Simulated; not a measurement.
# As3Ag3Ir3, PBE: a self-consistent calculation at fixed positions

Program: an electronic-structure code (development build), plane waves with its own PAW datasets. The cell is a known structure type with other elements put in, at an estimated volume. It was generated, and needn't be a real material.

## Input

Lengths are in Å, energies in eV and positions fractional. Keys for the starting density, mixing and convergence are left out.

```yaml
crystal:
  lattice:
    - [6.769881, 0.0, 0.0]
    - [-3.384941, 5.86289, 0.0]
    - [0.0, 0.0, 4.010998]
  atoms:
    - { symbol: As, position: [0.3333, 0.6667, 0.0] }
    - { symbol: As, position: [0.6667, 0.3333, 0.0] }
    - { symbol: Ag, position: [0.2505, 0.0, 0.0] }
    - { symbol: Ag, position: [0.7495, 0.7495, 0.0] }
    - { symbol: Ag, position: [0.0, 0.2505, 0.0] }
    - { symbol: Ir, position: [0.5871, 0.0, 0.5] }
    - { symbol: Ir, position: [0.4129, 0.4129, 0.5] }
    - { symbol: Ir, position: [0.0, 0.5871, 0.5] }
    - { symbol: As, position: [0.0, 0.0, 0.5] }
kpoints:
  mp_grid: { grid: [3, 3, 5], shift: [0.0, 0.0, 0.0] }
magnetization:
  spin_polarized: false
scf:
  occupations: { method: fermi_dirac }
  lower_state_search: "off"
hamiltonian:
  pseudopotentials: { kind: paw }
  xc: pbe
basis:
  ecutwfc: 420
```

## Result

- Free energy: -73140.7078 eV per cell, -8126.7453 eV per atom (its zero depends on the PAW datasets)
- Energy extrapolated to zero smearing: -73140.5803 eV per cell
- Valence electrons: 153
- k-points at the start of the run: 12
- Spin: not polarised

Electrons near each atom are the smooth valence density's integral over a sphere (radii in Å: As 1.40, Ag 1.40, Ir 1.40). The spheres may overlap, only waves up to 11 Å⁻¹ are summed, and the values aren't ionic charges.

| Atom | Electrons |
|---|---|
| As 1 | 14.03 |
| As 2 | 14.03 |
| Ag 3 | 18.21 |
| Ag 4 | 18.21 |
| Ag 5 | 18.21 |
| Ir 6 | 15.64 |
| Ir 7 | 15.64 |
| Ir 8 | 15.64 |
| As 9 | 14.17 |

Long-wave Fourier components of the smooth valence density, as its integral over the cell times exp(-iG·r), in electrons:

| h k l | d, Å | Re | Im |
|---|---|---|---|
| 0 1 0 | 5.863 | 6.37 | 0.00 |
| 1 0 0 | 5.863 | 6.37 | 0.00 |
| 1 -1 0 | 5.863 | 6.36 | 0.00 |
| 0 0 1 | 4.011 | 18.9 | 0.00 |
| 1 1 0 | 3.385 | 4.63 | -5.94 |
| 2 -1 0 | 3.385 | 4.63 | 5.94 |
| 1 -2 0 | 3.385 | 4.63 | -5.94 |
| 0 1 1 | 3.310 | -0.13 | 0.00 |
| 0 1 -1 | 3.310 | -0.13 | 0.00 |
| 1 0 1 | 3.310 | -0.13 | 0.00 |
| 1 0 -1 | 3.310 | -0.13 | 0.00 |
| 1 -1 1 | 3.310 | -0.14 | 0.00 |
| 1 -1 -1 | 3.310 | -0.14 | 0.00 |
| 0 2 0 | 2.931 | 6.24 | 0.00 |

This state isn't known to be the ground state.
